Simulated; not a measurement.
# Rh8Mn6N, r2SCAN: a self-consistent calculation at fixed positions

Program: an electronic-structure code (development build), plane waves with its own PAW datasets. The system is an isolated atom, molecule or cluster in a periodic box.

## Input

Lengths are in Å, energies in eV and positions fractional. Keys for the starting density, mixing and convergence are left out.

```yaml
crystal:
  lattice:
    - [13.081756, 0.0, 0.0]
    - [0.0, 13.081756, 0.0]
    - [0.0, 0.0, 13.081756]
  atoms:
    - { symbol: Rh, position: [0.352122594, 0.352122594, 0.352122594] }
    - { symbol: Mn, position: [0.352122594, 0.5, 0.5] }
    - { symbol: Mn, position: [0.5, 0.352122594, 0.5] }
    - { symbol: Mn, position: [0.5, 0.5, 0.352122594] }
    - { symbol: "N", position: [0.5, 0.5, 0.5] }
    - { symbol: Rh, position: [0.352122594, 0.352122594, 0.647877406] }
    - { symbol: Mn, position: [0.5, 0.5, 0.647877406] }
    - { symbol: Rh, position: [0.352122594, 0.647877406, 0.352122594] }
    - { symbol: Mn, position: [0.5, 0.647877406, 0.5] }
    - { symbol: Rh, position: [0.352122594, 0.647877406, 0.647877406] }
    - { symbol: Rh, position: [0.647877406, 0.352122594, 0.352122594] }
    - { symbol: Mn, position: [0.647877406, 0.5, 0.5] }
    - { symbol: Rh, position: [0.647877406, 0.352122594, 0.647877406] }
    - { symbol: Rh, position: [0.647877406, 0.647877406, 0.352122594] }
    - { symbol: Rh, position: [0.647877406, 0.647877406, 0.647877406] }
kpoints:
  mp_grid: { grid: [1, 1, 1], shift: [0.0, 0.0, 0.0] }
magnetization:
  spin_polarized: false
scf:
  occupations: { method: gaussian, width: 0.0431 }
  lower_state_search: "off"
hamiltonian:
  pseudopotentials: { kind: paw }
  xc: r2scan
total_charge: 1
basis:
  ecutwfc: 500
```

## Result

- Free energy: -75085.4053 eV per cell, -5005.6937 eV per atom (its zero depends on the PAW datasets)
- Energy extrapolated to zero smearing: -75085.3716 eV per cell
- Valence electrons: 230
- k-points at the start of the run: 1
- Spin: not polarised

Electrons near each atom are the smooth valence density's integral over a sphere (radii in Å: Rh 1.40, Mn 1.40, N 1.02). The spheres may overlap, only waves up to 11 Å⁻¹ are summed, and the values aren't ionic charges.

| Atom | Electrons |
|---|---|
| Rh 1 | 15.81 |
| Mn 2 | 14.41 |
| Mn 3 | 14.41 |
| Mn 4 | 14.41 |
| N 5 | 5.18 |
| Rh 6 | 15.81 |
| Mn 7 | 14.41 |
| Rh 8 | 15.81 |
| Mn 9 | 14.41 |
| Rh 10 | 15.81 |
| Rh 11 | 15.81 |
| Mn 12 | 14.41 |
| Rh 13 | 15.81 |
| Rh 14 | 15.81 |
| Rh 15 | 15.81 |

Long-wave Fourier components of the smooth valence density, as its integral over the cell times exp(-iG·r), in electrons:

| h k l | d, Å | Re | Im |
|---|---|---|---|
| 0 0 1 | 13.082 | -160 | 0.00 |
| 0 1 0 | 13.082 | -160 | 0.00 |
| 1 0 0 | 13.082 | -160 | 0.00 |
| 0 1 1 | 9.250 | 114 | 0.00 |
| 0 1 -1 | 9.250 | 114 | 0.00 |
| 1 0 1 | 9.250 | 114 | 0.00 |
| 1 0 -1 | 9.250 | 114 | 0.00 |
| 1 1 0 | 9.250 | 114 | 0.00 |
| 1 -1 0 | 9.250 | 114 | 0.00 |
| 1 1 1 | 7.553 | -81.9 | 0.00 |
| 1 1 -1 | 7.553 | -81.9 | 0.00 |
| 1 -1 1 | 7.553 | -81.9 | 0.00 |
| 1 -1 -1 | 7.553 | -81.9 | 0.00 |
| 0 0 2 | 6.541 | 17.9 | 0.00 |

This state isn't known to be the ground state.
